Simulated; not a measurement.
# Rb2Sn2, a composed functional: a self-consistent calculation at fixed positions

Program: an electronic-structure code (development build), plane waves with its own PAW datasets. The cell is a known structure type with other elements put in, at an estimated volume. It was generated, and needn't be a real material.

## Input

Lengths are in Å, energies in eV and positions fractional. Keys for the starting density, mixing and convergence are left out.

```yaml
crystal:
  lattice:
    - [5.448448, 0.0, 0.0]
    - [0.0, 5.448448, 0.0]
    - [0.0, 0.0, 4.662942]
  atoms:
    - { symbol: Rb, position: [0.5, 0.5, 0.0] }
    - { symbol: Sn, position: [0.0, 0.5, 0.5] }
    - { symbol: Sn, position: [0.5, 0.0, 0.5] }
    - { symbol: Rb, position: [0.0, 0.0, 0.0] }
kpoints:
  mp_grid: { grid: [4, 4, 4], shift: [0.0, 0.0, 0.5] }
magnetization:
  spin_polarized: false
scf:
  occupations: { method: fermi_dirac }
  lower_state_search: "off"
hamiltonian:
  pseudopotentials: { kind: paw }
  xc: { exchange: { slater: 0.31, rpw86: 0.69 }, correlation: pbe }
basis:
  ecutwfc: 420
```

## Result

- Free energy: -18490.0367 eV per cell, -4622.5092 eV per atom (its zero depends on the PAW datasets)
- Energy extrapolated to zero smearing: -18489.9754 eV per cell
- Valence electrons: 46
- k-points at the start of the run: 12
- Spin: not polarised

Electrons near each atom are the smooth valence density's integral over a sphere (radii in Å: Rb 1.40, Sn 1.40). The spheres may overlap, only waves up to 11 Å⁻¹ are summed, and the values aren't ionic charges.

| Atom | Electrons |
|---|---|
| Rb 1 | 7.50 |
| Sn 2 | 12.12 |
| Sn 3 | 12.12 |
| Rb 4 | 7.50 |

Long-wave Fourier components of the smooth valence density, as the integral over the cell of the density times exp(-iG·r), in electrons:

| h k l | d, Å | Re | Im |
|---|---|---|---|
| 0 0 1 | 4.663 | -9.31 | 0.00 |
| 1 1 0 | 3.853 | -8.79 | 0.00 |
| 1 -1 0 | 3.853 | -8.79 | 0.00 |
| 1 1 1 | 2.970 | 24.2 | 0.00 |
| 1 1 -1 | 2.970 | 24.2 | 0.00 |
| 1 -1 1 | 2.970 | 24.2 | 0.00 |
| 1 -1 -1 | 2.970 | 24.2 | 0.00 |
| 0 2 0 | 2.724 | 22.1 | 0.00 |
| 2 0 0 | 2.724 | 22.1 | 0.00 |
| 0 2 1 | 2.352 | -7.03 | 0.00 |
| 0 2 -1 | 2.352 | -7.03 | 0.00 |
| 2 0 1 | 2.352 | -7.03 | 0.00 |
| 2 0 -1 | 2.352 | -7.03 | 0.00 |
| 0 0 2 | 2.332 | 18.1 | 0.00 |

This state isn't known to be the ground state.
